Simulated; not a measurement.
# Ru2Au8Sn4, PBE: a self-consistent calculation at fixed positions

Program: an electronic-structure code (development build), plane waves with its own PAW datasets. The cell is a slab in vacuum. It was generated, and needn't be a real material.

## Input

Lengths are in Å, energies in eV and positions fractional. Keys for the starting density, mixing and convergence are left out.

```yaml
crystal:
  lattice:
    - [7.036895, 0.0, 0.0]
    - [-2.157326, 6.764097, 0.0]
    - [0.0, 0.0, 15.13047]
  atoms:
    - { symbol: Ru, position: [0.064907, 0.926433, 0.350941] }
    - { symbol: Ru, position: [0.278671, 0.72163, 0.177419] }
    - { symbol: Au, position: [0.244143, 0.136433, 0.067619] }
    - { symbol: Au, position: [0.014305, 0.731847, 0.03027] }
    - { symbol: Au, position: [0.286795, 0.382508, 0.348874] }
    - { symbol: Au, position: [0.69861, 0.643969, 0.268181] }
    - { symbol: Au, position: [0.849256, 0.45222, 0.154524] }
    - { symbol: Au, position: [0.597623, 0.13413, 0.081146] }
    - { symbol: Au, position: [0.701771, 0.017062, 0.262932] }
    - { symbol: Au, position: [0.051842, 0.234817, 0.19468] }
    - { symbol: Sn, position: [0.477585, 0.302201, 0.214228] }
    - { symbol: Sn, position: [0.971708, 0.298766, 0.026712] }
    - { symbol: Sn, position: [0.870673, 0.401605, 0.335852] }
    - { symbol: Sn, position: [0.843904, 0.869253, 0.117775] }
kpoints:
  mp_grid: { grid: [3, 3, 1], shift: [0.0, 0.0, 0.0] }
magnetization:
  spin_polarized: false
scf:
  occupations: { method: fermi_dirac }
  lower_state_search: "off"
hamiltonian:
  pseudopotentials: { kind: paw }
  xc: pbe
basis:
  ecutwfc: 420
```

## Result

- Free energy: -141033.2719 eV per cell, -10073.8051 eV per atom (its zero depends on the PAW datasets)
- Energy extrapolated to zero smearing: -141032.9691 eV per cell
- Valence electrons: 240
- k-points at the start of the run: 5
- Spin: not polarised

Electrons near each atom are the smooth valence density's integral over a sphere (radii in Å: Ru 1.40, Au 1.40, Sn 1.40). The spheres may overlap, only waves up to 11 Å⁻¹ are summed, and the values aren't ionic charges.

| Atom | Electrons |
|---|---|
| Ru 1 | 14.52 |
| Ru 2 | 14.51 |
| Au 3 | 18.04 |
| Au 4 | 18.08 |
| Au 5 | 17.74 |
| Au 6 | 18.04 |
| Au 7 | 18.31 |
| Au 8 | 18.04 |
| Au 9 | 17.88 |
| Au 10 | 18.16 |
| Sn 11 | 12.44 |
| Sn 12 | 12.45 |
| Sn 13 | 12.21 |
| Sn 14 | 12.62 |

Long-wave Fourier components of the smooth valence density, as its integral over the cell times exp(-iG·r), in electrons:

| h k l | d, Å | Re | Im |
|---|---|---|---|
| 0 0 1 | 15.130 | 70.9 | -168 |
| 0 0 2 | 7.565 | -40.4 | -47.2 |
| 0 1 0 | 6.764 | 0.74 | -31.6 |
| 1 0 0 | 6.704 | 41.0 | 15.2 |
| 0 1 1 | 6.175 | -6.82 | -5.61 |
| 0 1 -1 | 6.175 | 35.9 | -16.0 |
| 1 0 1 | 6.129 | 38.2 | -10.7 |
| 1 0 -1 | 6.129 | 1.96 | 22.1 |
| 1 -1 0 | 5.707 | 5.46 | -12.3 |
| 1 -1 1 | 5.340 | -19.4 | -25.8 |
| 1 -1 -1 | 5.340 | -20.8 | -6.27 |
| 0 0 3 | 5.043 | 20.7 | -17.0 |
| 0 1 2 | 5.043 | 5.94 | -12.7 |
| 0 1 -2 | 5.043 | 25.3 | 14.3 |

This state isn't known to be the ground state.
